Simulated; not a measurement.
# Au5Ge2Sr2, PBE: a self-consistent calculation at fixed positions

Program: an electronic-structure code (development build), plane waves with its own PAW datasets. The cell is a crystal's, with a point defect. It was generated, and needn't be a real material.

## Input

Lengths are in Å, energies in eV and positions fractional. Keys for the starting density, mixing and convergence are left out.

```yaml
crystal:
  lattice:
    - [6.580824, -0.043863, -0.131765]
    - [-0.043863, 6.227203, -0.098119]
    - [-0.116191, -0.086522, 5.39389]
  atoms:
    - { symbol: Au, position: [0.021846, 0.496196, 0.502461] }
    - { symbol: Au, position: [0.992334, 0.023249, 0.437196] }
    - { symbol: Au, position: [0.49435, 0.990991, 0.525844] }
    - { symbol: Au, position: [0.497168, 0.540959, 0.493444] }
    - { symbol: Au, position: [0.286736, 0.226239, 0.86034] }
    - { symbol: Ge, position: [0.237842, 0.252688, 0.225018] }
    - { symbol: Ge, position: [0.745044, 0.756923, 0.733154] }
    - { symbol: Sr, position: [0.254387, 0.759901, 0.923564] }
    - { symbol: Sr, position: [0.719386, 0.221909, 0.02533] }
kpoints:
  mp_grid: { grid: [3, 3, 4], shift: [0.5, 0.5, 0.5] }
magnetization:
  spin_polarized: false
scf:
  occupations: { method: fermi_dirac }
  lower_state_search: "off"
hamiltonian:
  pseudopotentials: { kind: paw }
  xc: pbe
basis:
  ecutwfc: 420
```

## Result

- Free energy: -81426.7545 eV per cell, -9047.4172 eV per atom (its zero depends on the PAW datasets)
- Energy extrapolated to zero smearing: -81426.7010 eV per cell
- Valence electrons: 143
- k-points at the start of the run: 18
- Spin: not polarised

Electrons near each atom are the smooth valence density's integral over a sphere (radii in Å: Au 1.40, Ge 1.40, Sr 1.40). The spheres may overlap, only waves up to 11 Å⁻¹ are summed, and the values aren't ionic charges.

| Atom | Electrons |
|---|---|
| Au 1 | 17.80 |
| Au 2 | 17.81 |
| Au 3 | 17.90 |
| Au 4 | 17.87 |
| Au 5 | 18.31 |
| Ge 6 | 13.91 |
| Ge 7 | 13.05 |
| Sr 8 | 8.05 |
| Sr 9 | 8.02 |

Long-wave Fourier components of the smooth valence density, as its integral over the cell times exp(-iG·r), in electrons:

| h k l | d, Å | Re | Im |
|---|---|---|---|
| 1 0 0 | 6.576 | -5.25 | -19.1 |
| 0 1 0 | 6.224 | 5.11 | -14.1 |
| 0 0 1 | 5.388 | -38.5 | 10.8 |
| 1 -1 0 | 4.554 | 23.3 | 5.81 |
| 1 1 0 | 4.488 | -25.8 | -2.22 |
| 1 0 -1 | 4.256 | 4.78 | 1.44 |
| 0 1 -1 | 4.140 | 19.7 | -14.4 |
| 1 0 1 | 4.085 | -9.37 | -20.1 |
| 0 1 1 | 4.011 | -12.0 | -15.2 |
| 1 1 -1 | 3.540 | 3.38 | 22.7 |
| 1 -1 -1 | 3.488 | -5.29 | -11.5 |
| 1 -1 1 | 3.469 | 4.84 | -11.7 |
| 1 1 1 | 3.364 | 0.18 | -9.99 |
| 2 0 0 | 3.288 | 8.71 | 0.97 |

This state isn't known to be the ground state.
